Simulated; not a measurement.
# Ho2C3, r2SCAN: a self-consistent calculation at fixed positions

Program: an electronic-structure code (development build), plane waves with its own PAW datasets. The cell is a crystal's, with a point defect. It was generated, and needn't be a real material.

## Input

Lengths are in Å, energies in eV and positions fractional. Keys for the starting density, mixing and convergence are left out.

```yaml
crystal:
  lattice:
    - [-1.951833, 5.729632, 3.171362]
    - [3.685497, -0.089651, 0.030088]
    - [1.772531, 1.825651, -3.127889]
  atoms:
    - { symbol: Ho, position: [0.995614, 0.017659, 0.951859] }
    - { symbol: Ho, position: [0.512645, 0.978472, 0.545142] }
    - { symbol: C, position: [0.165936, 0.378487, 0.425964] }
    - { symbol: C, position: [0.684728, 0.400534, 0.907945] }
    - { symbol: C, position: [0.804547, 0.609393, 0.566197] }
kpoints:
  mp_grid: { grid: [3, 6, 5], shift: [0.5, 0.5, 0.0] }
magnetization:
  spin_polarized: false
scf:
  occupations: { method: fermi_dirac }
  lower_state_search: standard
hamiltonian:
  pseudopotentials: { kind: paw }
  xc: r2scan
basis:
  ecutwfc: 500
```

## Result

- Free energy: -23409.2547 eV per cell, -4681.8509 eV per atom (its zero depends on the PAW datasets)
- Energy extrapolated to zero smearing: -23408.9218 eV per cell
- Valence electrons: 54
- k-points at the start of the run: 45
- Spin: not polarised

Electrons near each atom are the smooth valence density's integral over a sphere (radii in Å: Ho 1.40, C 1.06). The spheres may overlap, only waves up to 11 Å⁻¹ are summed, and the values aren't ionic charges.

| Atom | Electrons |
|---|---|
| Ho 1 | 18.97 |
| Ho 2 | 18.83 |
| C 3 | 3.41 |
| C 4 | 3.92 |
| C 5 | 3.87 |

Long-wave Fourier components of the smooth valence density, as its integral over the cell times exp(-iG·r), in electrons:

| h k l | d, Å | Re | Im |
|---|---|---|---|
| 1 0 0 | 6.512 | 1.74 | 5.51 |
| 0 0 1 | 3.654 | -2.93 | 10.1 |
| 1 -1 0 | 3.267 | 1.17 | 2.62 |
| 2 0 0 | 3.256 | 23.3 | -4.05 |
| 1 0 1 | 3.221 | 20.7 | 0.53 |
| 0 1 0 | 3.203 | 22.2 | -1.37 |
| 1 -1 -1 | 3.157 | 22.7 | -3.25 |
| 1 0 -1 | 3.153 | 27.3 | 1.63 |
| 0 1 1 | 3.131 | 1.00 | 2.56 |
| 2 -1 0 | 2.701 | 30.6 | -0.52 |
| 2 -1 -1 | 2.619 | -2.02 | -2.64 |
| 1 1 0 | 2.596 | -1.86 | -3.05 |
| 1 1 1 | 2.574 | 29.3 | 0.60 |
| 2 0 1 | 2.462 | 0.99 | 7.42 |

This state isn't known to be the ground state.
